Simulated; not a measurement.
# Ni3Al3Tb2, r2SCAN: a self-consistent calculation at fixed positions

Program: an electronic-structure code (development build), plane waves with its own PAW datasets. The cell is a crystal's, with a point defect. It was generated, and needn't be a real material.

## Input

Lengths are in Å, energies in eV and positions fractional. Keys for the starting density, mixing and convergence are left out.

```yaml
crystal:
  lattice:
    - [6.766409, -0.011574, -0.073727]
    - [-3.393228, 6.080257, 0.07474]
    - [-0.042477, 0.025198, 3.941687]
  atoms:
    - { symbol: Ni, position: [0.988009, 0.977954, 0.501484] }
    - { symbol: Al, position: [0.264113, 0.023423, 0.950634] }
    - { symbol: Al, position: [0.770937, 0.782803, 0.010365] }
    - { symbol: Al, position: [0.000486, 0.255063, 0.974119] }
    - { symbol: Ni, position: [0.30924, 0.643519, 0.002425] }
    - { symbol: Ni, position: [0.694397, 0.347136, 0.032635] }
    - { symbol: Tb, position: [0.456376, 0.452908, 0.478926] }
    - { symbol: Tb, position: [0.99992, 0.544096, 0.451167] }
kpoints:
  mp_grid: { grid: [3, 3, 5], shift: [0.0, 0.0, 0.5] }
magnetization:
  spin_polarized: false
scf:
  occupations: { method: fermi_dirac, width: 0.0905 }
  lower_state_search: standard
hamiltonian:
  pseudopotentials: { kind: paw }
  xc: r2scan
basis:
  ecutwfc: 500
```

## Result

- Free energy: -39060.2273 eV per cell, -4882.5284 eV per atom (its zero depends on the PAW datasets)
- Energy extrapolated to zero smearing: -39060.1103 eV per cell
- Valence electrons: 101
- k-points at the start of the run: 23
- Spin: not polarised

Electrons near each atom are the smooth valence density's integral over a sphere (radii in Å: Ni 1.38, Al 1.40, Tb 1.40). The spheres may overlap, only waves up to 11 Å⁻¹ are summed, and the values aren't ionic charges.

| Atom | Electrons |
|---|---|
| Ni 1 | 17.64 |
| Al 2 | 1.92 |
| Al 3 | 2.11 |
| Al 4 | 2.19 |
| Ni 5 | 17.64 |
| Ni 6 | 17.68 |
| Tb 7 | 16.87 |
| Tb 8 | 17.04 |

Long-wave Fourier components of the smooth valence density, as its integral over the cell times exp(-iG·r), in electrons:

| h k l | d, Å | Re | Im |
|---|---|---|---|
| 0 1 0 | 6.074 | -32.5 | 1.08 |
| 1 -1 0 | 5.918 | 1.30 | -4.95 |
| 1 0 0 | 5.903 | 7.55 | -2.97 |
| 0 0 1 | 3.941 | -8.57 | -8.77 |
| 1 -2 0 | 3.479 | 41.4 | 4.09 |
| 1 1 0 | 3.470 | 39.4 | 12.7 |
| 2 -1 0 | 3.383 | 17.4 | -6.43 |
| 0 1 1 | 3.325 | -8.76 | 5.32 |
| 1 -1 -1 | 3.319 | -26.5 | 1.47 |
| 1 0 -1 | 3.297 | -25.8 | 2.90 |
| 0 1 -1 | 3.287 | -5.89 | -9.36 |
| 1 0 1 | 3.258 | -20.9 | 1.23 |
| 1 -1 1 | 3.243 | -32.5 | 9.12 |
| 0 2 0 | 3.037 | 24.7 | 3.83 |

This state isn't known to be the ground state.
